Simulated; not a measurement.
# La2O8Nb2, a composed functional: a self-consistent calculation at fixed positions

Program: an electronic-structure code (development build), plane waves with its own PAW datasets. The cell matches entry 1525401 of the Crystallography Open Database, at 1.034 times its volume per atom.

## Input

Lengths are in Å, energies in eV and positions fractional. Keys for the starting density, mixing and convergence are left out.

```yaml
crystal:
  lattice:
    - [-3.00466511, 5.83462217, 2.63009428]
    - [2.63037737, -5.83462217, 2.63009428]
    - [3.00466511, 5.83462217, -2.63009428]
  atoms:
    - { symbol: La, position: [0.8794, 0.25, 0.6294] }
    - { symbol: La, position: [0.1206, 0.75, 0.3706] }
    - { symbol: O, position: [0.086, 0.288, 0.2698] }
    - { symbol: O, position: [0.4818, 0.212, 0.798] }
    - { symbol: O, position: [0.914, 0.712, 0.7302] }
    - { symbol: O, position: [0.5182, 0.788, 0.202] }
    - { symbol: O, position: [0.6925, 0.6331, 0.3478] }
    - { symbol: O, position: [0.2147, 0.8669, 0.0594] }
    - { symbol: O, position: [0.3075, 0.3669, 0.6522] }
    - { symbol: O, position: [0.7853, 0.1331, 0.9406] }
    - { symbol: Nb, position: [0.3537, 0.25, 0.1037] }
    - { symbol: Nb, position: [0.6463, 0.75, 0.8963] }
kpoints:
  mp_grid: { grid: [4, 5, 4], shift: [0.0, 0.5, 0.5] }
magnetization:
  spin_polarized: false
scf:
  occupations: { method: gaussian, width: 0.0156 }
  lower_state_search: "off"
hamiltonian:
  pseudopotentials: { kind: paw }
  xc: { exchange: { pbe: 0.5, b88: 0.5 }, correlation: lyp }
basis:
  ecutwfc: 420
```

## Result

- Free energy: -26198.9899 eV per cell, -2183.2492 eV per atom (its zero depends on the PAW datasets)
- Energy extrapolated to zero smearing: -26198.9899 eV per cell
- Valence electrons: 96
- k-points at the start of the run: 40
- Spin: not polarised

Electrons near each atom are the smooth valence density's integral over a sphere (radii in Å: La 1.40, O 0.95, Nb 1.40). The spheres may overlap, only waves up to 11 Å⁻¹ are summed, and the values aren't ionic charges.

| Atom | Electrons |
|---|---|
| La 1 | 8.14 |
| La 2 | 8.14 |
| O 3 | 5.74 |
| O 4 | 5.74 |
| O 5 | 5.74 |
| O 6 | 5.74 |
| O 7 | 5.75 |
| O 8 | 5.75 |
| O 9 | 5.75 |
| O 10 | 5.75 |
| Nb 11 | 12.16 |
| Nb 12 | 12.16 |

Long-wave Fourier components of the smooth valence density, as its integral over the cell times exp(-iG·r), in electrons:

| h k l | d, Å | Re | Im |
|---|---|---|---|
| 1 -1 1 | 5.835 | 6.31 | 0.00 |
| 0 0 1 | 5.064 | 11.4 | 0.00 |
| 1 -1 0 | 5.064 | 11.4 | 0.00 |
| 0 1 -1 | 4.795 | 4.34 | 0.00 |
| 1 0 0 | 4.795 | -4.34 | 0.00 |
| 0 1 -2 | 3.290 | 24.8 | 0.00 |
| 2 -1 0 | 3.290 | -24.8 | 0.00 |
| 1 -1 2 | 3.199 | -6.18 | 0.00 |
| 2 -2 1 | 3.199 | -6.18 | 0.00 |
| 1 -2 1 | 3.132 | 21.9 | 0.00 |
| 1 0 1 | 3.132 | -21.9 | 0.00 |
| 1 -2 2 | 3.127 | 9.90 | 0.00 |
| 2 -1 1 | 3.127 | -9.90 | 0.00 |
| 1 -1 -1 | 2.810 | -1.75 | 0.00 |

This state isn't known to be the ground state.
